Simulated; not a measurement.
# Cu2P2Sr, PBE: a self-consistent calculation at fixed positions

Program: an electronic-structure code (development build), plane waves with its own PAW datasets. The cell is a known structure type with other elements put in, then strained and with its atoms displaced. It was generated, and needn't be a real material.

## Input

Lengths are in Å, energies in eV and positions fractional. Keys for the starting density, mixing and convergence are left out.

```yaml
crystal:
  lattice:
    - [0.011442, 4.30698, -0.017018]
    - [4.278503, 0.011442, 0.017286]
    - [2.124394, 2.179471, -5.133957]
  atoms:
    - { symbol: Cu, position: [0.749363, 0.257825, 0.523195] }
    - { symbol: Cu, position: [0.255061, 0.715656, 0.517706] }
    - { symbol: P, position: [0.417066, 0.400209, 0.23171] }
    - { symbol: P, position: [0.644712, 0.593178, 0.76783] }
    - { symbol: Sr, position: [0.931175, 0.983407, 0.050792] }
kpoints:
  mp_grid: { grid: [5, 5, 4], shift: [0.5, 0.0, 0.0] }
magnetization:
  spin_polarized: false
scf:
  occupations: { method: fermi_dirac }
  lower_state_search: "off"
hamiltonian:
  pseudopotentials: { kind: paw }
  xc: pbe
basis:
  ecutwfc: 420
```

## Result

- Free energy: -18308.1652 eV per cell, -3661.6330 eV per atom (its zero depends on the PAW datasets)
- Energy extrapolated to zero smearing: -18308.1433 eV per cell
- Valence electrons: 58
- k-points at the start of the run: 51
- Spin: not polarised

Electrons near each atom are the smooth valence density's integral over a sphere (radii in Å: Cu 1.40, P 1.39, Sr 1.40). The spheres may overlap, only waves up to 11 Å⁻¹ are summed, and the values aren't ionic charges.

| Atom | Electrons |
|---|---|
| Cu 1 | 18.49 |
| Cu 2 | 18.48 |
| P 3 | 4.54 |
| P 4 | 4.58 |
| Sr 5 | 8.08 |

Long-wave Fourier components of the smooth valence density, as its integral over the cell times exp(-iG·r), in electrons:

| h k l | d, Å | Re | Im |
|---|---|---|---|
| 0 0 1 | 5.134 | -26.3 | 2.09 |
| 1 0 1 | 3.983 | 2.02 | 1.53 |
| 0 1 0 | 3.961 | -2.81 | 0.18 |
| 1 0 0 | 3.960 | 0.78 | 3.41 |
| 0 1 1 | 3.938 | 7.07 | -1.60 |
| 1 1 1 | 3.043 | -20.9 | 2.12 |
| 1 -1 0 | 3.027 | -20.9 | 3.54 |
| 1 0 2 | 2.690 | 5.98 | -1.24 |
| 0 1 -1 | 2.683 | 8.03 | 2.32 |
| 1 0 -1 | 2.669 | 5.34 | 2.51 |
| 0 1 2 | 2.662 | 0.69 | -1.16 |
| 1 -1 1 | 2.621 | 30.7 | -6.13 |
| 1 1 0 | 2.618 | 30.9 | 3.72 |
| 1 1 2 | 2.618 | 30.2 | -5.41 |

This state isn't known to be the ground state.
